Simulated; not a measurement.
# CuO2Cr, r2SCAN +U: a self-consistent calculation at fixed positions

Program: an electronic-structure code (development build), plane waves with its own PAW datasets. The cell matches entry 8104066 of the Crystallography Open Database, at 1.018 times its volume per atom.

## Input

Lengths are in Å, energies in eV and positions fractional. Keys for the starting density, mixing and convergence are left out.

```yaml
crystal:
  lattice:
    - [1.49577059, 0.86358693, 5.73477659]
    - [-1.49577059, 0.86358693, 5.73477659]
    - [0.0, -1.72716379, 5.73477659]
  atoms:
    - { symbol: Cu, position: [0.0, 0.0, 0.0], spin: 1.0 }
    - { symbol: O, position: [0.10792, 0.10792, 0.10792] }
    - { symbol: O, position: [0.89208, 0.89208, 0.89208] }
    - { symbol: Cr, position: [0.5, 0.5, 0.5], spin: -3.0 }
kpoints:
  mp_grid: { grid: [7, 7, 7], shift: [0.0, 0.0, 0.0] }
magnetization:
  spin_polarized: true
scf:
  occupations: { method: tetrahedron }
hamiltonian:
  pseudopotentials: { kind: paw }
  xc: r2scan
  hubbard:
    projectors: all-electron-ortho-atomic
    sites:
      - { species: Cr, l: d, u_eff: 1.06 }
      - { species: Cu, l: d, u_eff: 5.29 }
basis:
  ecutwfc: 500
```

## Result

- Free energy: -11151.6801 eV per cell, -2787.9200 eV per atom (its zero depends on the PAW datasets)
- Valence electrons: 45
- k-points at the start of the run: 44
- Spin: collinear
- Total spin moment of the cell: about -3.0 μB

Electrons near each atom are the smooth valence density's integral over a sphere (radii in Å: Cu 1.40, O 0.95, Cr 1.40). The spheres may overlap, only waves up to 11 Å⁻¹ are summed, and the values aren't ionic charges. The spin moments are the program's own, from other spheres that don't overlap.

| Atom | Electrons | Spin moment, μB |
|---|---|---|
| Cu 1 | 18.93 | 0.00 |
| O 2 | 5.80 | 0.00 |
| O 3 | 5.80 | 0.00 |
| Cr 4 | 13.97 | -2.48 |

Long-wave Fourier components of the smooth valence density, as its integral over the cell times exp(-iG·r), in electrons:

| h k l | d, Å | Re | Im |
|---|---|---|---|
| 1 1 1 | 5.735 | 0.30 | 0.00 |
| 2 2 2 | 2.867 | 18.1 | 0.00 |
| 0 0 1 | 2.562 | 11.4 | 0.00 |
| 0 1 0 | 2.562 | 11.4 | 0.00 |
| 1 0 0 | 2.562 | 11.4 | 0.00 |
| 0 1 1 | 2.481 | 23.0 | 0.00 |
| 1 0 1 | 2.481 | 23.0 | 0.00 |
| 1 1 0 | 2.481 | 23.0 | 0.00 |
| 1 1 2 | 2.219 | 13.4 | 0.00 |
| 1 2 1 | 2.219 | 13.4 | 0.00 |
| 2 1 1 | 2.219 | 13.4 | 0.00 |
| 1 2 2 | 2.070 | -1.25 | 0.00 |
| 2 1 2 | 2.070 | -1.25 | 0.00 |
| 2 2 1 | 2.070 | -1.25 | 0.00 |

This state isn't known to be the ground state.
